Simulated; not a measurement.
# Fe4Si4Er4Cl2O2, PBEsol: a self-consistent calculation at fixed positions

Program: an electronic-structure code (development build), plane waves with its own PAW datasets. The cell is a stack of two films. It was generated, and needn't be a real material.

## Input

Lengths are in Å, energies in eV and positions fractional. Keys for the starting density, mixing and convergence are left out.

```yaml
crystal:
  lattice:
    - [9.115099, 0.051519, -0.028622]
    - [-0.022257, -4.009964, 0.004608]
    - [-0.027371, -0.0102, 8.725191]
  atoms:
    - { symbol: Fe, position: [0.884668, 0.11762, 0.46485] }
    - { symbol: Fe, position: [0.478725, 0.113241, 0.124693] }
    - { symbol: Si, position: [0.564918, 0.597165, 0.193648] }
    - { symbol: Si, position: [0.79017, 0.612922, 0.390303] }
    - { symbol: Si, position: [0.233545, 0.111777, 0.146148] }
    - { symbol: Si, position: [0.134012, 0.100771, 0.445244] }
    - { symbol: Er, position: [0.59785, 0.100452, 0.495264] }
    - { symbol: Er, position: [0.761915, 0.107133, 0.099553] }
    - { symbol: Er, position: [0.337086, 0.614885, 0.385886] }
    - { symbol: Er, position: [0.031986, 0.616336, 0.202506] }
    - { symbol: Fe, position: [0.254314, 0.098618, 0.731667] }
    - { symbol: Fe, position: [0.028857, 0.604756, 0.881807] }
    - { symbol: Cl, position: [0.465887, 0.120541, 0.884027] }
    - { symbol: Cl, position: [0.809794, 0.606375, 0.731468] }
    - { symbol: O, position: [0.088062, 0.12045, 0.883622] }
    - { symbol: O, position: [0.187756, 0.610086, 0.729954] }
kpoints:
  mp_grid: { grid: [2, 5, 2], shift: [0.5, 0.0, 0.5] }
magnetization:
  spin_polarized: false
scf:
  occupations: { method: fermi_dirac }
  lower_state_search: "off"
hamiltonian:
  pseudopotentials: { kind: paw }
  xc: pbesol
basis:
  ecutwfc: 420
```

## Result

- Free energy: -71412.2461 eV per cell, -4463.2654 eV per atom (its zero depends on the PAW datasets)
- Energy extrapolated to zero smearing: -71410.9726 eV per cell
- Valence electrons: 194
- k-points at the start of the run: 10
- Spin: not polarised

Electrons near each atom are the smooth valence density's integral over a sphere (radii in Å: Fe 1.40, Si 1.40, Er 1.40, Cl 1.28, O 0.95). The spheres may overlap, only waves up to 11 Å⁻¹ are summed, and the values aren't ionic charges.

| Atom | Electrons |
|---|---|
| Fe 1 | 15.85 |
| Fe 2 | 16.39 |
| Si 3 | 3.68 |
| Si 4 | 3.60 |
| Si 5 | 3.27 |
| Si 6 | 3.30 |
| Er 7 | 20.10 |
| Er 8 | 20.08 |
| Er 9 | 20.17 |
| Er 10 | 20.19 |
| Fe 11 | 15.53 |
| Fe 12 | 15.64 |
| Cl 13 | 6.31 |
| Cl 14 | 6.13 |
| O 15 | 5.48 |
| O 16 | 5.49 |

Long-wave Fourier components of the smooth valence density, as its integral over the cell times exp(-iG·r), in electrons:

| h k l | d, Å | Re | Im |
|---|---|---|---|
| 1 0 0 | 9.114 | 8.68 | -4.30 |
| 0 0 1 | 8.725 | -3.00 | -23.9 |
| 1 0 -1 | 6.322 | -1.06 | -9.95 |
| 1 0 1 | 6.283 | 31.8 | 10.2 |
| 2 0 0 | 4.557 | 7.14 | 1.70 |
| 0 0 2 | 4.362 | 1.97 | 2.43 |
| 2 0 -1 | 4.050 | 3.33 | 4.86 |
| 2 0 1 | 4.029 | 28.5 | -25.9 |
| 0 1 0 | 4.010 | 20.8 | -15.5 |
| 1 0 -2 | 3.945 | -41.9 | 24.1 |
| 1 0 2 | 3.925 | 3.62 | 45.9 |
| 1 -1 0 | 3.686 | -49.1 | 0.66 |
| 1 1 0 | 3.655 | -8.26 | 45.9 |
| 0 1 1 | 3.647 | 2.03 | 4.06 |

This state isn't known to be the ground state.
